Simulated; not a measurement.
# SrCd2Sb2Cl, r2SCAN: a self-consistent calculation at fixed positions

Program: an electronic-structure code (development build), plane waves with its own PAW datasets. The cell is a crystal's, with a point defect. It was generated, and needn't be a real material.

## Input

Lengths are in Å, energies in eV and positions fractional. Keys for the starting density, mixing and convergence are left out.

```yaml
crystal:
  lattice:
    - [2.563128, 4.244709, 0.196079]
    - [-2.393953, 4.147035, 0.208784]
    - [-0.021103, 0.388273, 8.301538]
  atoms:
    - { symbol: Sr, position: [0.004208, 0.992504, 0.004137] }
    - { symbol: Cd, position: [0.332515, 0.336887, 0.62703] }
    - { symbol: Cd, position: [0.668384, 0.656005, 0.373587] }
    - { symbol: Sb, position: [0.316355, 0.342154, 0.259609] }
    - { symbol: Sb, position: [0.655706, 0.667453, 0.750775] }
    - { symbol: Cl, position: [0.074705, 0.857261, 0.377264] }
kpoints:
  mp_grid: { grid: [4, 4, 2], shift: [0.5, 0.0, 0.5] }
magnetization:
  spin_polarized: false
scf:
  occupations: { method: fermi_dirac, width: 0.1125 }
  lower_state_search: "off"
hamiltonian:
  pseudopotentials: { kind: paw }
  xc: r2scan
basis:
  ecutwfc: 500
```

## Result

- Free energy: -34175.2588 eV per cell, -5695.8765 eV per atom (its zero depends on the PAW datasets)
- Energy extrapolated to zero smearing: -34175.2156 eV per cell
- Valence electrons: 87
- k-points at the start of the run: 16
- Spin: not polarised

Electrons near each atom are the smooth valence density's integral over a sphere (radii in Å: Sr 1.40, Cd 1.40, Sb 1.40, Cl 1.28). The spheres may overlap, only waves up to 11 Å⁻¹ are summed, and the values aren't ionic charges.

| Atom | Electrons |
|---|---|
| Sr 1 | 7.95 |
| Cd 2 | 18.62 |
| Cd 3 | 18.72 |
| Sb 4 | 13.22 |
| Sb 5 | 13.14 |
| Cl 6 | 6.39 |

Long-wave Fourier components of the smooth valence density, as its integral over the cell times exp(-iG·r), in electrons:

| h k l | d, Å | Re | Im |
|---|---|---|---|
| 0 0 1 | 8.273 | -23.0 | -4.54 |
| 1 0 0 | 4.339 | -16.1 | -3.24 |
| 0 1 0 | 4.188 | -19.7 | 4.05 |
| 1 1 0 | 4.179 | -15.3 | 1.13 |
| 0 0 2 | 4.136 | -16.5 | 5.93 |
| 1 0 1 | 3.911 | 13.0 | -2.91 |
| 1 1 1 | 3.882 | 13.7 | -4.05 |
| 0 1 1 | 3.821 | 18.4 | -2.62 |
| 1 0 -1 | 3.777 | 14.3 | 6.54 |
| 0 1 -1 | 3.658 | 12.2 | -0.23 |
| 1 1 -1 | 3.595 | 12.8 | 0.78 |
| 1 1 2 | 3.090 | 36.0 | 3.54 |
| 1 0 2 | 3.059 | -7.47 | 3.04 |
| 0 1 2 | 3.026 | -10.4 | 1.00 |

This state isn't known to be the ground state.
